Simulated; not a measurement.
# Co2TbB2, a composed functional: a self-consistent calculation at fixed positions

Program: an electronic-structure code (development build), plane waves with its own PAW datasets. The cell is strained, with displaced atoms. It was generated, and needn't be a real material.

## Input

Lengths are in Å, energies in eV and positions fractional. Keys for the starting density, mixing and convergence are left out.

```yaml
crystal:
  lattice:
    - [-0.103693, 3.489885, -0.042808]
    - [3.388014, -0.103693, 0.025514]
    - [1.60838, 1.749773, -4.704283]
  atoms:
    - { symbol: Co, position: [0.751093, 0.253975, 0.495353] }
    - { symbol: Co, position: [0.228543, 0.736399, 0.493427] }
    - { symbol: Tb, position: [0.994196, 0.978428, 0.012937] }
    - { symbol: B, position: [0.37577, 0.390247, 0.245977] }
    - { symbol: B, position: [0.630765, 0.617545, 0.742049] }
kpoints:
  mp_grid: { grid: [6, 6, 4], shift: [0.0, 0.0, 0.0] }
magnetization:
  spin_polarized: false
scf:
  occupations: { method: fermi_dirac }
  lower_state_search: "off"
hamiltonian:
  pseudopotentials: { kind: paw }
  xc:
    exchange: { pbe: { weight: 1.0, kappa: 1.04, mu: 0.1393 } }
    correlation: pbesol
basis:
  ecutwfc: 420
```

## Result

- Free energy: -20364.7416 eV per cell, -4072.9483 eV per atom (its zero depends on the PAW datasets)
- Energy extrapolated to zero smearing: -20364.3404 eV per cell
- Valence electrons: 59
- k-points at the start of the run: 76
- Spin: not polarised

Electrons near each atom are the smooth valence density's integral over a sphere (radii in Å: Co 1.39, Tb 1.40, B 1.15). The spheres may overlap, only waves up to 11 Å⁻¹ are summed, and the values aren't ionic charges.

| Atom | Electrons |
|---|---|
| Co 1 | 17.50 |
| Co 2 | 17.52 |
| Tb 3 | 17.08 |
| B 4 | 2.99 |
| B 5 | 2.95 |

Long-wave Fourier components of the smooth valence density, as its integral over the cell times exp(-iG·r), in electrons:

| h k l | d, Å | Re | Im |
|---|---|---|---|
| 0 0 1 | 4.694 | -14.8 | -2.29 |
| 1 0 1 | 3.292 | 8.19 | -0.79 |
| 1 0 0 | 3.242 | 12.0 | 0.61 |
| 0 1 0 | 3.197 | 8.37 | 1.68 |
| 0 1 1 | 3.169 | 11.8 | 0.76 |
| 1 -1 0 | 2.503 | -10.8 | -1.74 |
| 1 1 1 | 2.358 | -10.4 | -1.97 |
| 1 0 2 | 2.356 | 12.3 | -0.85 |
| 0 0 2 | 2.347 | 29.0 | -0.10 |
| 0 1 -1 | 2.313 | 11.0 | 1.88 |
| 1 0 -1 | 2.301 | 8.77 | 0.94 |
| 0 1 2 | 2.282 | 8.74 | -0.32 |
| 1 -1 1 | 2.234 | 29.6 | -0.12 |
| 1 -1 -1 | 2.184 | 28.9 | -0.17 |

This state isn't known to be the ground state.
